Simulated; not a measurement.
# Fe2Zr4, r2SCAN: a self-consistent calculation at fixed positions

Program: an electronic-structure code (development build), plane waves with its own PAW datasets. The cell is a slab in vacuum. It was generated, and needn't be a real material.

## Input

Lengths are in Å, energies in eV and positions fractional. Keys for the starting density, mixing and convergence are left out.

```yaml
crystal:
  lattice:
    - [5.146034, 0.0, 0.0]
    - [-1.288317, 5.006724, 0.0]
    - [0.0, 0.0, 12.505398]
  atoms:
    - { symbol: Fe, position: [0.301572, 0.679362, 0.256961], spin: 4.0 }
    - { symbol: Fe, position: [0.120014, 0.86894, 0.070462], spin: 4.0 }
    - { symbol: Zr, position: [0.551061, 0.774812, 0.048094] }
    - { symbol: Zr, position: [0.41817, 0.168247, 0.240785] }
    - { symbol: Zr, position: [0.854549, 0.822962, 0.276428] }
    - { symbol: Zr, position: [0.016059, 0.329606, 0.102629] }
kpoints:
  mp_grid: { grid: [4, 4, 1], shift: [0.5, 0.0, 0.0] }
magnetization:
  spin_polarized: true
scf:
  occupations: { method: fermi_dirac }
hamiltonian:
  pseudopotentials: { kind: paw }
  xc: r2scan
basis:
  ecutwfc: 500
```

## Result

- Free energy: -25745.2309 eV per cell, -4290.8718 eV per atom (its zero depends on the PAW datasets)
- Energy extrapolated to zero smearing: -25745.1075 eV per cell
- Valence electrons: 80
- k-points at the start of the run: 8
- Spin: collinear
- Total spin moment of the cell: about 1.5 μB

Electrons near each atom are the smooth valence density's integral over a sphere (radii in Å: Fe 1.40, Zr 1.40). The spheres may overlap, only waves up to 11 Å⁻¹ are summed, and the values aren't ionic charges. The spin moments are the program's own, from other spheres that don't overlap.

| Atom | Electrons | Spin moment, μB |
|---|---|---|
| Fe 1 | 15.68 | 2.37 |
| Fe 2 | 15.72 | 2.28 |
| Zr 3 | 9.99 | -0.38 |
| Zr 4 | 10.05 | -0.37 |
| Zr 5 | 9.95 | -0.41 |
| Zr 6 | 9.99 | -0.35 |

Long-wave Fourier components of the smooth valence density, as its integral over the cell times exp(-iG·r), in electrons:

| h k l | d, Å | Re | Im |
|---|---|---|---|
| 0 0 1 | 12.505 | 32.3 | -55.3 |
| 0 0 2 | 6.253 | -13.8 | -23.5 |
| 0 1 0 | 5.007 | 9.05 | 24.1 |
| 1 0 0 | 4.984 | 3.91 | -18.6 |
| 0 1 1 | 4.648 | 21.4 | 4.86 |
| 0 1 -1 | 4.648 | -8.50 | 12.9 |
| 1 0 1 | 4.630 | -7.17 | -7.61 |
| 1 0 -1 | 4.630 | 21.5 | -7.17 |
| 0 0 3 | 4.168 | 8.91 | 1.42 |
| 1 -1 0 | 4.076 | -3.84 | 1.46 |
| 0 1 2 | 3.908 | 5.52 | -5.24 |
| 0 1 -2 | 3.908 | 2.74 | 2.68 |
| 1 0 2 | 3.897 | 1.01 | -2.13 |
| 1 0 -2 | 3.897 | 15.8 | 14.7 |

This state isn't known to be the ground state.
